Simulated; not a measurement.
# VBr2Sn, PBE with spin-orbit coupling: a self-consistent calculation at fixed positions

Program: an electronic-structure code (development build), plane waves with its own PAW datasets. The cell is a known structure type with other elements put in, then strained and with its atoms displaced. It was generated, and needn't be a real material.

## Input

Lengths are in Å, energies in eV and positions fractional. Keys for the starting density, mixing and convergence are left out.

```yaml
crystal:
  lattice:
    - [-0.006432, 3.383364, 3.498279]
    - [3.452491, -0.050439, 3.542286]
    - [3.448852, 3.423733, -0.046801]
  atoms:
    - { symbol: V, position: [0.504359, 0.470463, 0.514755], spin: 2, spin_axis: [0.8694, -0.36587, -0.33209] }
    - { symbol: Br, position: [0.211337, 0.239834, 0.251683] }
    - { symbol: Br, position: [0.739197, 0.732795, 0.756615] }
    - { symbol: Sn, position: [0.032491, 0.001391, 0.933749] }
kpoints:
  mp_grid: { grid: [5, 5, 5], shift: [0.5, 0.0, 0.0] }
magnetization:
  noncollinear: true
  spin_orbit: true
scf:
  occupations: { method: fermi_dirac }
hamiltonian:
  pseudopotentials: { kind: paw_fr }
  xc: pbe
basis:
  ecutwfc: 420
```

## Result

- Free energy: -14504.4211 eV per cell, -3626.1053 eV per atom (its zero depends on the PAW datasets)
- Energy extrapolated to zero smearing: -14504.3475 eV per cell
- Valence electrons: 41
- k-points at the start of the run: 125
- Spin: spinor wavefunctions
- Total spin moment of the cell: about (2.4, 0.9, -2.7) μB

Electrons near each atom are the smooth valence density's integral over a sphere (radii in Å: V 1.40, Br 1.40, Sn 1.40). The spheres may overlap, only waves up to 11 Å⁻¹ are summed, and the values aren't ionic charges. The spin moments are the program's own, under a smooth weight round each atom that overlaps its neighbours', so an atom can show some of a neighbour's spin and they needn't add up to the total.

| Atom | Electrons | Spin moment (x, y, z), μB |
|---|---|---|
| V 1 | 11.76 | 1.70, 0.63, -1.92 |
| Br 2 | 6.17 | 0.02, 0.01, -0.03 |
| Br 3 | 6.16 | 0.02, 0.01, -0.02 |
| Sn 4 | 12.21 | 0.03, 0.01, -0.04 |

Long-wave Fourier components of the smooth valence density, as its integral over the cell times exp(-iG·r), in electrons:

| h k l | d, Å | Re | Im |
|---|---|---|---|
| 0 1 0 | 4.049 | 0.09 | -1.94 |
| 0 0 1 | 4.043 | -0.57 | 4.98 |
| 1 0 0 | 3.982 | 0.60 | -1.61 |
| 1 1 1 | 3.972 | -0.75 | 1.24 |
| 1 1 0 | 3.543 | 11.1 | -2.20 |
| 0 1 1 | 3.454 | 10.4 | 4.00 |
| 1 0 1 | 3.428 | 11.0 | -0.12 |
| 0 1 -1 | 2.496 | 16.9 | -0.35 |
| 1 0 -1 | 2.474 | 16.3 | -2.75 |
| 1 2 1 | 2.472 | 17.1 | 4.18 |
| 1 -1 0 | 2.437 | 16.9 | -2.56 |
| 2 1 1 | 2.432 | 16.9 | 1.51 |
| 1 1 2 | 2.429 | 15.9 | 4.26 |
| 1 2 0 | 2.140 | -0.46 | -3.40 |

This state isn't known to be the ground state.
